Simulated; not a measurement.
# F12Cr2Hg2, r2SCAN: a self-consistent calculation at fixed positions

Program: an electronic-structure code (development build), plane waves with its own PAW datasets. The cell is a slab in vacuum. It was generated, and needn't be a real material.

## Input

Lengths are in Å, energies in eV and positions fractional. Keys for the starting density, mixing and convergence are left out.

```yaml
crystal:
  lattice:
    - [5.793559, 0.0, 0.0]
    - [-2.429029, 4.577409, 0.0]
    - [0.0, 0.0, 24.78428561]
  atoms:
    - { symbol: F, position: [0.506476, 0.448968, 0.45701936] }
    - { symbol: F, position: [0.277317, 0.830771, 0.63897646] }
    - { symbol: F, position: [0.654869, 0.075898, 0.38210294] }
    - { symbol: F, position: [0.351426, 0.340335, 0.57301588] }
    - { symbol: F, position: [0.772313, 0.645288, 0.34295925] }
    - { symbol: F, position: [0.458445, 0.972228, 0.5120581] }
    - { symbol: F, position: [0.075792, 0.990014, 0.40916583] }
    - { symbol: F, position: [0.735249, 0.237503, 0.59421958] }
    - { symbol: F, position: [0.918321, 0.384714, 0.48775181] }
    - { symbol: F, position: [0.597845, 0.658776, 0.65704075] }
    - { symbol: F, position: [0.163341, 0.452277, 0.36020531] }
    - { symbol: F, position: [0.843972, 0.762967, 0.53433261] }
    - { symbol: Cr, position: [0.911182, 0.010347, 0.35186379] }
    - { symbol: Cr, position: [0.641054, 0.359856, 0.52545635] }
    - { symbol: Hg, position: [0.278144, 0.697774, 0.44241283] }
    - { symbol: Hg, position: [0.99304, 0.038762, 0.61277126] }
kpoints:
  mp_grid: { grid: [4, 4, 1], shift: [0.0, 0.0, 0.0] }
magnetization:
  spin_polarized: false
scf:
  occupations: { method: fermi_dirac }
  lower_state_search: "off"
hamiltonian:
  pseudopotentials: { kind: paw }
  xc: r2scan
efield:
  axis: 3
  dipole_correction: true
basis:
  ecutwfc: 500
```

## Result

- Free energy: -44129.3274 eV per cell, -2758.0830 eV per atom (its zero depends on the PAW datasets)
- Energy extrapolated to zero smearing: -44128.9785 eV per cell
- Valence electrons: 152
- k-points at the start of the run: 10
- Spin: not polarised

Electrons near each atom are the smooth valence density's integral over a sphere (radii in Å: F 0.96, Cr 1.40, Hg 1.40). The spheres may overlap, only waves up to 11 Å⁻¹ are summed, and the values aren't ionic charges.

| Atom | Electrons |
|---|---|
| F 1 | 6.68 |
| F 2 | 6.49 |
| F 3 | 6.68 |
| F 4 | 6.67 |
| F 5 | 6.74 |
| F 6 | 6.73 |
| F 7 | 6.74 |
| F 8 | 6.65 |
| F 9 | 6.73 |
| F 10 | 6.47 |
| F 11 | 6.67 |
| F 12 | 6.70 |
| Cr 13 | 14.63 |
| Cr 14 | 14.27 |
| Hg 15 | 18.28 |
| Hg 16 | 18.22 |

Long-wave Fourier components of the smooth valence density, as its integral over the cell times exp(-iG·r), in electrons:

| h k l | d, Å | Re | Im |
|---|---|---|---|
| 0 0 1 | 24.784 | -123 | -4.81 |
| 0 0 2 | 12.392 | 54.5 | 4.35 |
| 0 0 3 | 8.261 | 8.97 | 1.15 |
| 0 0 4 | 6.196 | -34.0 | -5.96 |
| 1 0 0 | 5.118 | 7.94 | 8.50 |
| 1 0 1 | 5.012 | -2.07 | -12.0 |
| 1 0 -1 | 5.012 | -2.35 | 2.14 |
| 0 0 5 | 4.957 | 18.9 | 4.50 |
| 1 0 2 | 4.730 | -5.70 | 4.04 |
| 1 0 -2 | 4.730 | -16.6 | -7.77 |
| 1 -1 0 | 4.668 | 9.83 | 4.35 |
| 1 -1 1 | 4.588 | 5.90 | 4.87 |
| 1 -1 -1 | 4.588 | -10.4 | -4.30 |
| 0 1 0 | 4.577 | 8.83 | 3.06 |

This state isn't known to be the ground state.
